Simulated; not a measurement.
# Tl2, r2SCAN: a self-consistent calculation at fixed positions

Program: an electronic-structure code (development build), plane waves with its own PAW datasets. The system is an isolated atom, molecule or cluster in a periodic box.

## Input

Lengths are in Å, energies in eV and positions fractional. Keys for the starting density, mixing and convergence are left out.

```yaml
crystal:
  lattice:
    - [9.676735, 0.0, 0.0]
    - [0.0, 14.039681, 0.0]
    - [0.0, 0.0, 12.66516]
  atoms:
    - { symbol: Tl, position: [0.440316, 0.870911, 0.334721] }
    - { symbol: Tl, position: [0.454215, 0.624289, 0.255977] }
kpoints:
  mp_grid: { grid: [1, 1, 1], shift: [0.0, 0.0, 0.0] }
magnetization:
  spin_polarized: false
scf:
  occupations: { method: fermi_dirac }
  lower_state_search: "off"
hamiltonian:
  pseudopotentials: { kind: paw }
  xc: r2scan
basis:
  ecutwfc: 500
```

## Result

- Free energy: -22913.8122 eV per cell, -11456.9061 eV per atom (its zero depends on the PAW datasets)
- Energy extrapolated to zero smearing: -22913.7215 eV per cell
- Valence electrons: 26
- k-points at the start of the run: 1
- Spin: not polarised

Electrons near each atom are the smooth valence density's integral over a sphere (radii in Å: Tl 1.40). The spheres may overlap, only waves up to 11 Å⁻¹ are summed, and the values aren't ionic charges.

| Atom | Electrons |
|---|---|
| Tl 1 | 11.16 |
| Tl 2 | 11.16 |

Long-wave Fourier components of the smooth valence density, as its integral over the cell times exp(-iG·r), in electrons:

| h k l | d, Å | Re | Im |
|---|---|---|---|
| 0 1 0 | 14.040 | -0.27 | 17.8 |
| 0 0 1 | 12.665 | -6.80 | -23.2 |
| 1 0 0 | 9.677 | -22.9 | -7.89 |
| 0 1 1 | 9.404 | 12.0 | -3.31 |
| 0 1 -1 | 9.404 | -19.9 | -6.15 |
| 1 1 0 | 7.968 | 5.90 | -16.3 |
| 1 -1 0 | 7.968 | -4.95 | 15.1 |
| 1 0 1 | 7.689 | -1.06 | 22.8 |
| 1 0 -1 | 7.689 | 12.9 | -18.2 |
| 0 2 0 | 7.020 | -0.44 | -0.01 |
| 1 1 1 | 6.744 | -12.5 | -0.77 |
| 1 1 -1 | 6.744 | 16.1 | 11.8 |
| 1 -1 1 | 6.744 | 19.0 | 0.59 |
| 1 -1 -1 | 6.744 | -8.90 | -6.10 |

This state isn't known to be the ground state.
